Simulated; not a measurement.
# N2H8Co2, PBE: a self-consistent calculation at fixed positions

Program: an electronic-structure code (development build), plane waves with its own PAW datasets. The cell is a known structure type with other elements put in, at an estimated volume. It was generated, and needn't be a real material.

## Input

Lengths are in Å, energies in eV and positions fractional. Keys for the starting density, mixing and convergence are left out.

```yaml
crystal:
  lattice:
    - [4.466789, 0.0, 0.0]
    - [-2.233394, 3.868354, 0.0]
    - [0.0, 0.0, 7.207681]
  atoms:
    - { symbol: "N", position: [0.3333, 0.6667, 0.3735] }
    - { symbol: "N", position: [0.6666, 0.3333, 0.8735] }
    - { symbol: H, position: [0.3333, 0.6667, 0.2308] }
    - { symbol: H, position: [0.6666, 0.3333, 0.7308] }
    - { symbol: H, position: [0.4583, 0.5417, 0.4214] }
    - { symbol: H, position: [0.9166, 0.4583, 0.9214] }
    - { symbol: H, position: [0.4583, 0.9166, 0.4214] }
    - { symbol: H, position: [0.5417, 0.4583, 0.9214] }
    - { symbol: H, position: [0.0834, 0.5417, 0.4214] }
    - { symbol: H, position: [0.5417, 0.0834, 0.9214] }
    - { symbol: Co, position: [0.3333, 0.6667, 0.0] }
    - { symbol: Co, position: [0.6666, 0.3333, 0.5] }
kpoints:
  mp_grid: { grid: [5, 5, 3], shift: [0.0, 0.0, 0.0] }
magnetization:
  spin_polarized: false
scf:
  occupations: { method: fermi_dirac }
  lower_state_search: "off"
hamiltonian:
  pseudopotentials: { kind: paw }
  xc: pbe
basis:
  ecutwfc: 420
```

## Result

- Free energy: -11136.7259 eV per cell, -928.0605 eV per atom (its zero depends on the PAW datasets)
- Energy extrapolated to zero smearing: -11136.4189 eV per cell
- Valence electrons: 52
- k-points at the start of the run: 24
- Spin: not polarised

Electrons near each atom are the smooth valence density's integral over a sphere (radii in Å: N 1.02, H 0.66, Co 1.39). The spheres may overlap, only waves up to 11 Å⁻¹ are summed, and the values aren't ionic charges.

| Atom | Electrons |
|---|---|
| N 1 | 5.63 |
| N 2 | 5.63 |
| H 3 | 0.99 |
| H 4 | 0.99 |
| H 5 | 0.99 |
| H 6 | 0.99 |
| H 7 | 0.99 |
| H 8 | 0.99 |
| H 9 | 0.99 |
| H 10 | 0.99 |
| Co 11 | 16.59 |
| Co 12 | 16.59 |

Long-wave Fourier components of the smooth valence density, as its integral over the cell times exp(-iG·r), in electrons:

| h k l | d, Å | Re | Im |
|---|---|---|---|
| 0 1 0 | 3.868 | -20.1 | 0.00 |
| 1 0 0 | 3.868 | -20.1 | -0.01 |
| 1 -1 0 | 3.868 | -20.1 | -0.01 |
| 0 0 2 | 3.604 | 28.3 | 10.5 |
| 0 1 1 | 3.409 | 6.23 | 17.8 |
| 0 1 -1 | 3.409 | -6.23 | 17.8 |
| 1 -1 1 | 3.409 | 6.22 | 17.8 |
| 1 -1 -1 | 3.409 | -6.23 | 17.8 |
| 1 0 1 | 3.409 | -6.22 | -17.8 |
| 1 0 -1 | 3.409 | 6.23 | -17.8 |
| 0 1 2 | 2.637 | -11.9 | -3.85 |
| 0 1 -2 | 2.637 | -11.9 | 3.85 |
| 1 -1 2 | 2.637 | -11.9 | -3.85 |
| 1 -1 -2 | 2.637 | -11.9 | 3.85 |

This state isn't known to be the ground state.
